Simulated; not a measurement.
# B2Zr2S2, LDA: a self-consistent calculation at fixed positions

Program: an electronic-structure code (development build), plane waves with its own PAW datasets. The cell is a known structure type with other elements put in, at an estimated volume. It was generated, and needn't be a real material.

## Input

Lengths are in Å, energies in eV and positions fractional. Keys for the starting density, mixing and convergence are left out.

```yaml
crystal:
  lattice:
    - [3.32614, 0.0, 0.0]
    - [0.0, 3.32614, 0.0]
    - [0.0, 0.0, 7.370948]
  atoms:
    - { symbol: B, position: [0.0, 0.0, 0.0] }
    - { symbol: B, position: [0.5, 0.5, 0.0] }
    - { symbol: Zr, position: [0.0, 0.5, 0.277] }
    - { symbol: Zr, position: [0.5, 0.0, 0.723] }
    - { symbol: S, position: [0.0, 0.5, 0.622] }
    - { symbol: S, position: [0.5, 0.0, 0.378] }
kpoints:
  mp_grid: { grid: [5, 5, 3], shift: [0.5, 0.5, 0.0] }
magnetization:
  spin_polarized: false
scf:
  occupations: { method: fermi_dirac }
  lower_state_search: "off"
hamiltonian:
  pseudopotentials: { kind: paw }
  xc: lda
basis:
  ecutwfc: 420
```

## Result

- Free energy: -10197.1770 eV per cell, -1699.5295 eV per atom (its zero depends on the PAW datasets)
- Energy extrapolated to zero smearing: -10197.1390 eV per cell
- Valence electrons: 42
- k-points at the start of the run: 12
- Spin: not polarised

Electrons near each atom are the smooth valence density's integral over a sphere (radii in Å: B 1.15, Zr 1.40, S 1.32). The spheres may overlap, only waves up to 11 Å⁻¹ are summed, and the values aren't ionic charges.

| Atom | Electrons |
|---|---|
| B 1 | 2.42 |
| B 2 | 2.42 |
| Zr 3 | 10.47 |
| Zr 4 | 10.47 |
| S 5 | 5.80 |
| S 6 | 5.80 |

Long-wave Fourier components of the smooth valence density, as its integral over the cell times exp(-iG·r), in electrons:

| h k l | d, Å | Re | Im |
|---|---|---|---|
| 0 0 1 | 7.371 | -5.74 | 0.00 |
| 0 0 2 | 3.686 | -10.1 | 0.00 |
| 0 1 1 | 3.032 | 0.00 | 8.12 |
| 0 1 -1 | 3.032 | 0.00 | -8.12 |
| 1 0 1 | 3.032 | 0.00 | -8.12 |
| 1 0 -1 | 3.032 | 0.00 | 8.12 |
| 0 1 2 | 2.469 | 0.00 | 0.43 |
| 0 1 -2 | 2.469 | 0.00 | -0.43 |
| 1 0 2 | 2.469 | 0.00 | -0.43 |
| 1 0 -2 | 2.469 | 0.00 | 0.43 |
| 0 0 3 | 2.457 | 8.33 | 0.00 |
| 1 1 0 | 2.352 | -10.0 | 0.00 |
| 1 -1 0 | 2.352 | -10.0 | 0.00 |
| 1 1 1 | 2.241 | 4.61 | 0.00 |

This state isn't known to be the ground state.
